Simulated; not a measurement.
# K2Yb2F2, a composed functional: a self-consistent calculation at fixed positions

Program: an electronic-structure code (development build), plane waves with its own PAW datasets. The cell is a known structure type with other elements put in, then strained and with its atoms displaced. It was generated, and needn't be a real material.

## Input

Lengths are in Å, energies in eV and positions fractional. Keys for the starting density, mixing and convergence are left out.

```yaml
crystal:
  lattice:
    - [2.662637, 4.582284, 0.008291]
    - [-2.738929, 4.626331, -0.015104]
    - [0.038421, -0.00646, 8.796457]
  atoms:
    - { symbol: K, position: [0.07767, 0.935583, 0.000972] }
    - { symbol: K, position: [0.964663, 0.041667, 0.508656] }
    - { symbol: Yb, position: [0.692159, 0.601219, 0.258317] }
    - { symbol: Yb, position: [0.320789, 0.28492, 0.821661] }
    - { symbol: F, position: [0.368838, 0.366738, 0.246311] }
    - { symbol: F, position: [0.658849, 0.565973, 0.772054] }
kpoints:
  mp_grid: { grid: [2, 2, 1], shift: [0, 0, 0] }
magnetization:
  spin_polarized: false
scf:
  occupations: { method: fermi_dirac }
hamiltonian:
  pseudopotentials: { kind: paw }
  xc:
    exchange: hjs_pbesol
    correlation: pbesol
    exx: { coeff: 0.198, omega: 0.254 }
basis:
  ecutwfc: 420
```

## Result

The hybrid ran on the mesh above. Its free energy and density were then corrected to a 4×4×2 mesh, by adding the change that a PBEsol run showed between the two meshes.

- Free energy: -32047.6357 eV per cell, -5341.2726 eV per atom (its zero depends on the PAW datasets)
- Valence electrons: 80
- k-points at the start of the run: 4
- Spin: not polarised

Electrons near each atom are the smooth valence density's integral over a sphere (radii in Å: K 1.40, Yb 1.40, F 0.96). The spheres may overlap, only waves up to 11 Å⁻¹ are summed, and the values aren't ionic charges.

| Atom | Electrons |
|---|---|
| K 1 | 7.85 |
| K 2 | 7.81 |
| Yb 3 | 22.00 |
| Yb 4 | 21.98 |
| F 5 | 6.63 |
| F 6 | 6.62 |

Long-wave Fourier components of the smooth valence density, as its integral over the cell times exp(-iG·r), in electrons:

| h k l | d, Å | Re | Im |
|---|---|---|---|
| 0 0 1 | 8.796 | 9.80 | -1.89 |
| 0 1 0 | 4.692 | -18.2 | -8.95 |
| 1 0 0 | 4.625 | -11.3 | -0.28 |
| 1 1 0 | 4.604 | -7.43 | -7.73 |
| 0 0 2 | 4.398 | -31.3 | 18.0 |
| 0 1 -1 | 4.154 | -23.2 | -14.8 |
| 0 1 1 | 4.126 | 18.7 | 6.02 |
| 1 0 1 | 4.105 | 18.9 | -11.5 |
| 1 0 -1 | 4.083 | -27.6 | -12.6 |
| 1 1 -1 | 4.081 | 10.2 | 11.6 |
| 1 1 1 | 4.077 | -22.6 | -1.43 |
| 0 1 -2 | 3.222 | 23.9 | 9.30 |
| 1 0 2 | 3.198 | 36.4 | -15.8 |
| 0 1 2 | 3.196 | 45.9 | -3.21 |

This state isn't known to be the ground state.
